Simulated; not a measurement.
# Nb2P2S2, a composed functional: a self-consistent calculation at fixed positions

Program: an electronic-structure code (development build), plane waves with its own PAW datasets. The cell is strained, with displaced atoms. It was generated, and needn't be a real material.

## Input

Lengths are in Å, energies in eV and positions fractional. Keys for the starting density, mixing and convergence are left out.

```yaml
crystal:
  lattice:
    - [-0.046512, 0.227984, 4.806012]
    - [3.496038, 0.124811, -0.033843]
    - [1.986917, 5.905756, -2.133318]
  atoms:
    - { symbol: Nb, position: [0.573462, 0.852659, 0.258658] }
    - { symbol: Nb, position: [0.412762, 0.119981, 0.749318] }
    - { symbol: P, position: [0.232885, 0.576331, 0.05723] }
    - { symbol: P, position: [0.81694, 0.526714, 0.015211] }
    - { symbol: S, position: [0.296411, 0.834797, 0.450915] }
    - { symbol: S, position: [0.768173, 0.175364, 0.593581] }
kpoints:
  mp_grid: { grid: [2, 3, 2], shift: [0, 0, 0] }
magnetization:
  spin_polarized: false
scf:
  occupations: { method: fermi_dirac }
hamiltonian:
  pseudopotentials: { kind: paw }
  xc:
    exchange: pbe
    correlation: pbe
    exx: { coeff: 0.44, omega: 0.294 }
basis:
  ecutwfc: 420
```

## Result

The hybrid ran on the mesh above. Its free energy and density were then corrected to a 4×6×3 mesh, by adding the change that a PBE run showed between the two meshes.

- Free energy: -12431.9733 eV per cell, -2071.9955 eV per atom (its zero depends on the PAW datasets)
- Valence electrons: 48
- k-points at the start of the run: 8
- Spin: not polarised

Electrons near each atom are the smooth valence density's integral over a sphere (radii in Å: Nb 1.40, P 1.39, S 1.32). The spheres may overlap, only waves up to 11 Å⁻¹ are summed, and the values aren't ionic charges.

| Atom | Electrons |
|---|---|
| Nb 1 | 11.80 |
| Nb 2 | 11.45 |
| P 3 | 5.29 |
| P 4 | 4.96 |
| S 5 | 5.91 |
| S 6 | 5.63 |

Long-wave Fourier components of the smooth valence density, as its integral over the cell times exp(-iG·r), in electrons:

| h k l | d, Å | Re | Im |
|---|---|---|---|
| 0 0 1 | 5.925 | -1.86 | -0.53 |
| 1 0 0 | 4.596 | -15.8 | -0.80 |
| 1 0 -1 | 4.298 | -1.87 | -0.70 |
| 0 1 1 | 3.415 | 7.09 | 3.00 |
| 0 1 0 | 3.282 | 8.78 | 2.27 |
| 1 0 1 | 3.203 | 5.66 | 0.63 |
| 0 0 2 | 2.963 | -7.04 | -1.74 |
| 1 0 -2 | 2.912 | 9.02 | 1.19 |
| 1 -1 -1 | 2.853 | -9.00 | -0.53 |
| 1 1 0 | 2.787 | -8.00 | -2.38 |
| 0 1 2 | 2.715 | -11.7 | 1.92 |
| 1 1 1 | 2.642 | -7.26 | 1.02 |
| 1 -1 -2 | 2.573 | -1.31 | -1.21 |
| 1 -1 0 | 2.568 | -7.15 | 0.60 |

This state isn't known to be the ground state.
